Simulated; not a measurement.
# IrCe2In8, PBE: a self-consistent calculation at fixed positions

Program: an electronic-structure code (development build), plane waves with its own PAW datasets. The cell is disordered. It was generated, and needn't be a real material.

## Input

Lengths are in Å, energies in eV and positions fractional. Keys for the starting density, mixing and convergence are left out.

```yaml
crystal:
  lattice:
    - [6.842672, -0.199185, -0.276633]
    - [-0.547302, 5.418688, 0.578526]
    - [-0.175069, -0.729203, 7.26492]
  atoms:
    - { symbol: Ir, position: [0.516699, 0.817504, 0.200849] }
    - { symbol: Ce, position: [0.80815, 0.737804, 0.894015] }
    - { symbol: Ce, position: [0.936854, 0.797138, 0.378337] }
    - { symbol: In, position: [0.227305, 0.814017, 0.725213] }
    - { symbol: In, position: [0.230387, 0.42676, 0.28768] }
    - { symbol: In, position: [0.197431, 0.022667, 0.062967] }
    - { symbol: In, position: [0.496073, 0.538293, 0.582574] }
    - { symbol: In, position: [0.541461, 0.047277, 0.539556] }
    - { symbol: In, position: [0.918164, 0.262668, 0.658519] }
    - { symbol: In, position: [0.382547, 0.461934, 0.940567] }
    - { symbol: In, position: [0.674563, 0.332484, 0.192947] }
kpoints:
  mp_grid: { grid: [3, 4, 3], shift: [0.5, 0.0, 0.0] }
magnetization:
  spin_polarized: false
scf:
  occupations: { method: fermi_dirac }
  lower_state_search: "off"
hamiltonian:
  pseudopotentials: { kind: paw }
  xc: pbe
basis:
  ecutwfc: 420
```

## Result

- Free energy: -69868.1065 eV per cell, -6351.6460 eV per atom (its zero depends on the PAW datasets)
- Energy extrapolated to zero smearing: -69867.8351 eV per cell
- Valence electrons: 145
- k-points at the start of the run: 19
- Spin: not polarised

Electrons near each atom are the smooth valence density's integral over a sphere (radii in Å: Ir 1.40, Ce 1.40, In 1.40). The spheres may overlap, only waves up to 11 Å⁻¹ are summed, and the values aren't ionic charges.

| Atom | Electrons |
|---|---|
| Ir 1 | 15.93 |
| Ce 2 | 9.38 |
| Ce 3 | 9.37 |
| In 4 | 11.67 |
| In 5 | 11.61 |
| In 6 | 11.71 |
| In 7 | 11.69 |
| In 8 | 11.66 |
| In 9 | 11.47 |
| In 10 | 11.73 |
| In 11 | 11.52 |

Long-wave Fourier components of the smooth valence density, as its integral over the cell times exp(-iG·r), in electrons:

| h k l | d, Å | Re | Im |
|---|---|---|---|
| 0 0 1 | 7.290 | -1.22 | -8.03 |
| 1 0 0 | 6.778 | -22.2 | -8.35 |
| 0 1 0 | 5.428 | -3.73 | 10.5 |
| 1 0 -1 | 5.121 | -1.40 | -19.8 |
| 1 0 1 | 4.820 | 1.86 | 0.99 |
| 1 -1 0 | 4.541 | 4.20 | 5.87 |
| 0 1 1 | 4.355 | -2.09 | 3.13 |
| 0 1 -1 | 4.353 | 0.42 | 3.97 |
| 1 1 0 | 3.987 | 11.7 | -4.24 |
| 1 -1 -1 | 3.927 | 11.5 | -6.03 |
| 1 -1 1 | 3.785 | 17.4 | -10.6 |
| 0 0 2 | 3.645 | -9.53 | -19.6 |
| 1 1 -1 | 3.551 | -1.80 | -21.1 |
| 1 1 1 | 3.447 | 3.64 | 6.71 |

This state isn't known to be the ground state.
